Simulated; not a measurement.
# Ga2Ge2Li2, PBE: a self-consistent calculation at fixed positions

Program: an electronic-structure code (development build), plane waves with its own PAW datasets. The cell is strained, with displaced atoms. It was generated, and needn't be a real material.

## Input

Lengths are in Å, energies in eV and positions fractional. Keys for the starting density, mixing and convergence are left out.

```yaml
crystal:
  lattice:
    - [4.047218, -0.036954, 0.03248]
    - [-2.055612, 3.679913, 0.070099]
    - [0.05277, 0.161972, 7.038213]
  atoms:
    - { symbol: Ga, position: [0.204734, 0.628045, 0.079938] }
    - { symbol: Ga, position: [0.692767, 0.337691, 0.534279] }
    - { symbol: Ge, position: [0.300966, 0.634994, 0.476875] }
    - { symbol: Ge, position: [0.575142, 0.258731, 0.967463] }
    - { symbol: Li, position: [0.921254, 0.016685, 0.260195] }
    - { symbol: Li, position: [0.004881, 0.962528, 0.738567] }
kpoints:
  mp_grid: { grid: [5, 5, 3], shift: [0.5, 0.0, 0.0] }
magnetization:
  spin_polarized: false
scf:
  occupations: { method: fermi_dirac }
  lower_state_search: "off"
hamiltonian:
  pseudopotentials: { kind: paw }
  xc: pbe
basis:
  ecutwfc: 420
```

## Result

- Free energy: -16565.9112 eV per cell, -2760.9852 eV per atom (its zero depends on the PAW datasets)
- Energy extrapolated to zero smearing: -16565.8924 eV per cell
- Valence electrons: 60
- k-points at the start of the run: 38
- Spin: not polarised

Electrons near each atom are the smooth valence density's integral over a sphere (radii in Å: Ga 1.40, Ge 1.40, Li 1.40). The spheres may overlap, only waves up to 11 Å⁻¹ are summed, and the values aren't ionic charges.

| Atom | Electrons |
|---|---|
| Ga 1 | 12.13 |
| Ga 2 | 12.32 |
| Ge 3 | 13.23 |
| Ge 4 | 13.00 |
| Li 5 | 2.76 |
| Li 6 | 2.66 |

Long-wave Fourier components of the smooth valence density, as the integral over the cell of the density times exp(-iG·r), in electrons:

| h k l | d, Å | Re | Im |
|---|---|---|---|
| 0 0 1 | 7.032 | -1.64 | -2.46 |
| 0 1 0 | 3.658 | -15.9 | -3.77 |
| 1 -1 0 | 3.569 | -20.9 | -3.13 |
| 0 0 2 | 3.516 | 30.0 | -5.24 |
| 1 0 0 | 3.514 | -9.71 | -4.60 |
| 0 1 1 | 3.309 | 12.6 | -0.72 |
| 1 -1 -1 | 3.193 | -9.27 | -9.49 |
| 1 0 1 | 3.190 | -7.88 | -5.75 |
| 0 1 -1 | 3.185 | -2.58 | -6.45 |
| 1 -1 1 | 3.171 | 7.54 | -3.59 |
| 1 0 -1 | 3.098 | 7.10 | 0.47 |
| 0 1 2 | 2.596 | -12.6 | -0.35 |
| 1 0 2 | 2.532 | -16.9 | -6.94 |
| 1 -1 -2 | 2.515 | -20.0 | -9.92 |

This state isn't known to be the ground state.
